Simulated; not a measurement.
# Mn3CdN, PBE0: a self-consistent calculation at fixed positions

Program: an electronic-structure code (development build), plane waves with its own PAW datasets. The cell is a known structure type with other elements put in, then strained and with its atoms displaced. It was generated, and needn't be a real material.

## Input

Lengths are in Å, energies in eV and positions fractional. Keys for the starting density, mixing and convergence are left out.

```yaml
crystal:
  lattice:
    - [4.008644, -0.04036, 0.121504]
    - [-0.04036, 4.042332, 0.053745]
    - [0.121504, 0.053745, 3.997171]
  atoms:
    - { symbol: Mn, position: [0.012804, 0.512668, 0.51764], spin: 4.5 }
    - { symbol: Mn, position: [0.484412, 0.997234, 0.49569], spin: 4.5 }
    - { symbol: Mn, position: [0.511898, 0.49621, 0.005984], spin: 4.5 }
    - { symbol: Cd, position: [0.009196, 0.97892, 0.980475] }
    - { symbol: "N", position: [0.496961, 0.513007, 0.486954] }
kpoints:
  mp_grid: { grid: [3, 3, 3], shift: [0, 0, 0] }
magnetization:
  spin_polarized: true
scf:
  occupations: { method: fermi_dirac }
hamiltonian:
  pseudopotentials: { kind: paw }
  xc: pbe0
basis:
  ecutwfc: 420
```

## Result

The hybrid ran on the mesh above. Its free energy and density were then corrected to a 5×5×5 mesh, by adding the change that a PBE run showed between the two meshes.

- Free energy: -20336.5366 eV per cell, -4067.3073 eV per atom (its zero depends on the PAW datasets)
- Valence electrons: 70
- k-points at the start of the run: 14
- Spin: collinear
- Total spin moment of the cell: about 3.7 μB

Electrons near each atom are the smooth valence density's integral over a sphere (radii in Å: Mn 1.40, Cd 1.40, N 1.02). The spheres may overlap, only waves up to 11 Å⁻¹ are summed, and the values aren't ionic charges. The spin moments are the program's own, from other spheres that don't overlap.

| Atom | Electrons | Spin moment, μB |
|---|---|---|
| Mn 1 | 14.68 | 3.42 |
| Mn 2 | 14.65 | 3.43 |
| Mn 3 | 14.68 | -3.43 |
| Cd 4 | 19.11 | -0.03 |
| N 5 | 5.15 | -0.05 |

Long-wave Fourier components of the smooth valence density, as its integral over the cell times exp(-iG·r), in electrons:

| h k l | d, Å | Re | Im |
|---|---|---|---|
| 0 1 0 | 4.041 | -0.23 | 3.31 |
| 1 0 0 | 4.002 | -0.13 | -2.24 |
| 0 0 1 | 3.990 | -0.17 | 2.15 |
| 1 0 1 | 2.916 | 6.49 | 5.57 |
| 0 1 1 | 2.879 | 5.68 | 1.09 |
| 1 -1 0 | 2.874 | 5.96 | -3.93 |
| 1 1 0 | 2.814 | 6.23 | 0.69 |
| 0 1 -1 | 2.801 | 6.06 | -0.63 |
| 1 0 -1 | 2.743 | 5.76 | -1.70 |
| 1 1 1 | 2.370 | 34.0 | 0.24 |
| 1 -1 1 | 2.360 | 34.3 | -2.46 |
| 1 -1 -1 | 2.306 | 33.2 | -2.49 |
| 1 1 -1 | 2.235 | 32.9 | 0.08 |
| 0 2 0 | 2.020 | 33.9 | 1.51 |

This state isn't known to be the ground state.
